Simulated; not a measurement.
# Sc2Pd4, PBE with spin-orbit coupling: a self-consistent calculation at fixed positions

Program: an electronic-structure code (development build), plane waves with its own PAW datasets. The cell is a known structure type with other elements put in, then strained and with its atoms displaced. It was generated, and needn't be a real material.

## Input

Lengths are in Å, energies in eV and positions fractional. Keys for the starting density, mixing and convergence are left out.

```yaml
crystal:
  lattice:
    - [0.02365, 3.749203, 3.783396]
    - [3.763857, 0.012598, 3.794447]
    - [3.774038, 3.770436, 0.002417]
  atoms:
    - { symbol: Sc, position: [0.980322, 0.01146, 0.973185] }
    - { symbol: Sc, position: [0.251171, 0.24446, 0.242699] }
    - { symbol: Pd, position: [0.650667, 0.647392, 0.616068], spin: 1, spin_axis: [0.70744, 0.70677, 0.00045] }
    - { symbol: Pd, position: [0.143907, 0.617128, 0.614329], spin: 1, spin_axis: [0.70744, 0.70677, 0.00045] }
    - { symbol: Pd, position: [0.649526, 0.607181, 0.13385], spin: 1, spin_axis: [0.70744, 0.70677, 0.00045] }
    - { symbol: Pd, position: [0.626558, 0.133034, 0.625479], spin: 1, spin_axis: [0.70744, 0.70677, 0.00045] }
kpoints:
  mp_grid: { grid: [4, 4, 4], shift: [0.5, 0.5, 0.0] }
magnetization:
  noncollinear: true
  spin_orbit: true
scf:
  occupations: { method: gaussian, width: 0.1556 }
hamiltonian:
  pseudopotentials: { kind: paw_fr }
  xc: pbe
basis:
  ecutwfc: 420
```

## Result

- Free energy: -32175.1791 eV per cell, -5362.5299 eV per atom (its zero depends on the PAW datasets)
- Energy extrapolated to zero smearing: -32175.1501 eV per cell
- Valence electrons: 94
- k-points at the start of the run: 64
- Spin: spinor wavefunctions, with every site's spin moment under 0.01 μB

Electrons near each atom are the smooth valence density's integral over a sphere (radii in Å: Sc 1.40, Pd 1.40). The spheres may overlap, only waves up to 11 Å⁻¹ are summed, and the values aren't ionic charges.

| Atom | Electrons |
|---|---|
| Sc 1 | 9.39 |
| Sc 2 | 9.36 |
| Pd 3 | 17.43 |
| Pd 4 | 17.43 |
| Pd 5 | 17.41 |
| Pd 6 | 17.44 |

Long-wave Fourier components of the smooth valence density, as its integral over the cell times exp(-iG·r), in electrons:

| h k l | d, Å | Re | Im |
|---|---|---|---|
| 1 1 1 | 4.364 | -12.7 | -11.7 |
| 0 0 1 | 4.360 | -14.0 | 12.0 |
| 0 1 0 | 4.344 | -12.7 | 11.0 |
| 1 0 0 | 4.327 | -10.2 | 15.4 |
| 1 1 0 | 3.788 | -2.87 | 0.75 |
| 0 1 1 | 3.757 | 0.39 | 0.21 |
| 1 0 1 | 3.753 | 1.62 | 1.62 |
| 1 2 1 | 2.672 | 12.0 | 7.26 |
| 0 1 -1 | 2.669 | 11.0 | -4.91 |
| 1 1 2 | 2.667 | 11.0 | 6.37 |
| 2 1 1 | 2.663 | 11.4 | 4.32 |
| 1 0 -1 | 2.663 | 11.1 | 0.11 |
| 1 -1 0 | 2.643 | 10.7 | -0.76 |
| 2 2 1 | 2.283 | 13.1 | -18.7 |

This state isn't known to be the ground state.
